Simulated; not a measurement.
# Bi4Ca2O8, PBE: a self-consistent calculation at fixed positions

Program: an electronic-structure code (development build), plane waves with its own PAW datasets. The cell is a known structure type with other elements put in, at an estimated volume. It was generated, and needn't be a real material.

## Input

Lengths are in Å, energies in eV and positions fractional. Keys for the starting density, mixing and convergence are left out.

```yaml
crystal:
  lattice:
    - [3.389774, 0.0, 0.0]
    - [1.694887, -5.617515, 0.0]
    - [0.0, 0.0, -10.681534]
  atoms:
    - { symbol: Bi, position: [0.3652, 0.2696, 0.9275] }
    - { symbol: Bi, position: [0.6348, 0.7304, 0.4275] }
    - { symbol: Bi, position: [0.6348, 0.7304, 0.0725] }
    - { symbol: Bi, position: [0.3652, 0.2696, 0.5725] }
    - { symbol: Ca, position: [0.1076, 0.7848, 0.75] }
    - { symbol: Ca, position: [0.8924, 0.2152, 0.25] }
    - { symbol: O, position: [0.287, 0.426, 0.372] }
    - { symbol: O, position: [0.713, 0.574, 0.872] }
    - { symbol: O, position: [0.713, 0.574, 0.628] }
    - { symbol: O, position: [0.287, 0.426, 0.128] }
    - { symbol: O, position: [0.0, 0.0, 0.0] }
    - { symbol: O, position: [0.0, 0.0, 0.5] }
    - { symbol: O, position: [0.461, 0.078, 0.75] }
    - { symbol: O, position: [0.539, 0.922, 0.25] }
kpoints:
  mp_grid: { grid: [6, 3, 2], shift: [0.5, 0.5, 0.5] }
magnetization:
  spin_polarized: false
scf:
  occupations: { method: fermi_dirac }
  lower_state_search: "off"
hamiltonian:
  pseudopotentials: { kind: paw }
  xc: pbe
basis:
  ecutwfc: 420
```

## Result

- Free energy: -57760.7776 eV per cell, -4125.7698 eV per atom (its zero depends on the PAW datasets)
- Energy extrapolated to zero smearing: -57760.7769 eV per cell
- Valence electrons: 128
- k-points at the start of the run: 9
- Spin: not polarised

Electrons near each atom are the smooth valence density's integral over a sphere (radii in Å: Bi 1.40, Ca 1.40, O 0.95). The spheres may overlap, only waves up to 11 Å⁻¹ are summed, and the values aren't ionic charges.

| Atom | Electrons |
|---|---|
| Bi 1 | 12.77 |
| Bi 2 | 12.77 |
| Bi 3 | 12.77 |
| Bi 4 | 12.77 |
| Ca 5 | 8.56 |
| Ca 6 | 8.56 |
| O 7 | 5.62 |
| O 8 | 5.62 |
| O 9 | 5.62 |
| O 10 | 5.62 |
| O 11 | 5.61 |
| O 12 | 5.61 |
| O 13 | 5.71 |
| O 14 | 5.71 |

Long-wave Fourier components of the smooth valence density, as its integral over the cell times exp(-iG·r), in electrons:

| h k l | d, Å | Re | Im |
|---|---|---|---|
| 0 1 0 | 5.617 | -1.38 | 0.00 |
| 0 0 2 | 5.341 | 11.9 | 0.00 |
| 0 1 1 | 4.972 | 2.80 | 0.00 |
| 0 1 -1 | 4.972 | -2.80 | 0.00 |
| 0 1 2 | 3.871 | -4.15 | 0.00 |
| 0 1 -2 | 3.871 | -4.15 | 0.00 |
| 1 0 0 | 3.245 | -17.3 | 0.00 |
| 1 1 0 | 3.245 | -17.3 | 0.00 |
| 1 0 1 | 3.105 | 7.15 | 0.00 |
| 1 0 -1 | 3.105 | -7.15 | 0.00 |
| 1 1 1 | 3.105 | -7.15 | 0.00 |
| 1 1 -1 | 3.105 | 7.15 | 0.00 |
| 0 1 3 | 3.007 | 31.9 | 0.00 |
| 0 1 -3 | 3.007 | -31.9 | 0.00 |

This state isn't known to be the ground state.
